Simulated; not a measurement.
# Ba3In2Br2O5Mg, r2SCAN: a self-consistent calculation at fixed positions

Program: an electronic-structure code (development build), plane waves with its own PAW datasets. The cell is a crystal's, with a point defect. It was generated, and needn't be a real material.

## Input

Lengths are in Å, energies in eV and positions fractional. Keys for the starting density, mixing and convergence are left out.

```yaml
crystal:
  lattice:
    - [0.021143, 4.341884, -0.035362]
    - [4.329919, 0.021143, 0.033411]
    - [2.074011, 2.288962, -13.009376]
  atoms:
    - { symbol: Ba, position: [0.497048, 0.506657, 0.992817] }
    - { symbol: Ba, position: [0.352014, 0.352049, 0.315329] }
    - { symbol: Ba, position: [0.647597, 0.668999, 0.695863] }
    - { symbol: In, position: [0.077184, 0.073855, 0.835652] }
    - { symbol: In, position: [0.934935, 0.943046, 0.149772] }
    - { symbol: Br, position: [0.200307, 0.198681, 0.596455] }
    - { symbol: Br, position: [0.791372, 0.775354, 0.405367] }
    - { symbol: O, position: [0.595339, 0.093157, 0.819134] }
    - { symbol: O, position: [0.110644, 0.585188, 0.820444] }
    - { symbol: O, position: [0.409982, 0.920643, 0.174626] }
    - { symbol: O, position: [0.909206, 0.392243, 0.182371] }
    - { symbol: O, position: [0.99755, 0.993777, 0.007977] }
    - { symbol: Mg, position: [0.286174, 0.649576, 0.530325] }
kpoints:
  mp_grid: { grid: [4, 4, 2], shift: [0.5, 0.0, 0.5] }
magnetization:
  spin_polarized: false
scf:
  occupations: { method: cold, width: 0.0175 }
  lower_state_search: "off"
hamiltonian:
  pseudopotentials: { kind: paw }
  xc: r2scan
total_charge: 1
basis:
  ecutwfc: 500
```

## Result

- Free energy: -39491.7079 eV per cell, -3037.8237 eV per atom (its zero depends on the PAW datasets)
- Energy extrapolated to zero smearing: -39491.7075 eV per cell
- Valence electrons: 109
- k-points at the start of the run: 16
- Spin: not polarised

Electrons near each atom are the smooth valence density's integral over a sphere (radii in Å: Ba 1.40, In 1.40, Br 1.40, O 0.95, Mg 1.40). The spheres may overlap, only waves up to 11 Å⁻¹ are summed, and the values aren't ionic charges.

| Atom | Electrons |
|---|---|
| Ba 1 | 7.26 |
| Ba 2 | 7.37 |
| Ba 3 | 7.44 |
| In 4 | 11.51 |
| In 5 | 11.90 |
| Br 6 | 6.38 |
| Br 7 | 6.18 |
| O 8 | 5.65 |
| O 9 | 5.64 |
| O 10 | 5.61 |
| O 11 | 5.63 |
| O 12 | 5.75 |
| Mg 13 | 9.60 |

Long-wave Fourier components of the smooth valence density, as its integral over the cell times exp(-iG·r), in electrons:

| h k l | d, Å | Re | Im |
|---|---|---|---|
| 0 0 1 | 13.006 | 12.1 | 2.88 |
| 0 0 2 | 6.503 | -8.74 | -3.53 |
| 0 0 3 | 4.335 | -23.3 | 0.33 |
| 1 0 1 | 4.294 | 16.5 | 6.57 |
| 0 1 0 | 4.282 | 8.84 | 5.63 |
| 1 0 0 | 4.271 | 10.6 | -8.90 |
| 0 1 1 | 4.260 | 15.6 | -7.43 |
| 1 0 2 | 3.908 | -0.01 | -8.10 |
| 0 1 -1 | 3.898 | 13.8 | -5.40 |
| 1 0 -1 | 3.857 | 5.51 | 8.27 |
| 0 1 2 | 3.849 | 1.23 | 5.35 |
| 1 0 3 | 3.361 | -1.75 | 3.98 |
| 0 1 -2 | 3.354 | -11.7 | 9.05 |
| 1 0 -2 | 3.306 | -4.46 | -4.71 |

This state isn't known to be the ground state.
